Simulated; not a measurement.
# Ge4La4, r2SCAN: a self-consistent calculation at fixed positions

Program: an electronic-structure code (development build), plane waves with its own PAW datasets. The cell is a slab in vacuum. It was generated, and needn't be a real material.

## Input

Lengths are in Å, energies in eV and positions fractional. Keys for the starting density, mixing and convergence are left out.

```yaml
crystal:
  lattice:
    - [6.550823, 0.0, 0.0]
    - [-0.00684, -7.029979, 0.0]
    - [0.0, 0.0, 20.41209977]
  atoms:
    - { symbol: Ge, position: [0.440305, 0.298042, 0.50385784] }
    - { symbol: Ge, position: [0.951948, 0.956822, 0.54379811] }
    - { symbol: Ge, position: [0.550712, 0.967079, 0.53642332] }
    - { symbol: Ge, position: [0.076441, 0.30033, 0.5000491] }
    - { symbol: La, position: [0.239155, 0.930685, 0.43038692] }
    - { symbol: La, position: [0.774166, 0.11827, 0.41641968] }
    - { symbol: La, position: [0.761599, 0.625919, 0.46603149] }
    - { symbol: La, position: [0.268352, 0.630895, 0.58358032] }
kpoints:
  mp_grid: { grid: [3, 3, 1], shift: [0.5, 0.0, 0.0] }
magnetization:
  spin_polarized: false
scf:
  occupations: { method: fermi_dirac }
  lower_state_search: "off"
hamiltonian:
  pseudopotentials: { kind: paw }
  xc: r2scan
efield:
  axis: 3
  dipole_correction: true
basis:
  ecutwfc: 500
```

## Result

- Free energy: -42270.2008 eV per cell, -5283.7751 eV per atom (its zero depends on the PAW datasets)
- Energy extrapolated to zero smearing: -42270.0835 eV per cell
- Valence electrons: 100
- k-points at the start of the run: 5
- Spin: not polarised

Electrons near each atom are the smooth valence density's integral over a sphere (radii in Å: Ge 1.40, La 1.40). The spheres may overlap, only waves up to 11 Å⁻¹ are summed, and the values aren't ionic charges.

| Atom | Electrons |
|---|---|
| Ge 1 | 13.06 |
| Ge 2 | 12.94 |
| Ge 3 | 13.02 |
| Ge 4 | 13.05 |
| La 5 | 8.28 |
| La 6 | 8.32 |
| La 7 | 8.20 |
| La 8 | 8.18 |

Long-wave Fourier components of the smooth valence density, as its integral over the cell times exp(-iG·r), in electrons:

| h k l | d, Å | Re | Im |
|---|---|---|---|
| 0 0 1 | 20.412 | -93.4 | 0.44 |
| 0 0 2 | 10.206 | 76.1 | -2.06 |
| 0 1 0 | 7.030 | 19.8 | -8.08 |
| 0 0 3 | 6.804 | -54.1 | 5.03 |
| 0 1 1 | 6.647 | -22.3 | 7.19 |
| 0 1 -1 | 6.647 | -13.8 | 10.7 |
| 1 0 0 | 6.551 | 1.12 | -2.61 |
| 1 0 1 | 6.237 | 3.73 | 1.13 |
| 1 0 -1 | 6.237 | -5.35 | 3.56 |
| 0 1 2 | 5.790 | 20.4 | -9.79 |
| 0 1 -2 | 5.790 | 6.42 | -12.4 |
| 1 0 2 | 5.513 | -7.05 | 0.33 |
| 1 0 -2 | 5.513 | 7.06 | -3.71 |
| 0 0 4 | 5.103 | 33.5 | -8.65 |

This state isn't known to be the ground state.
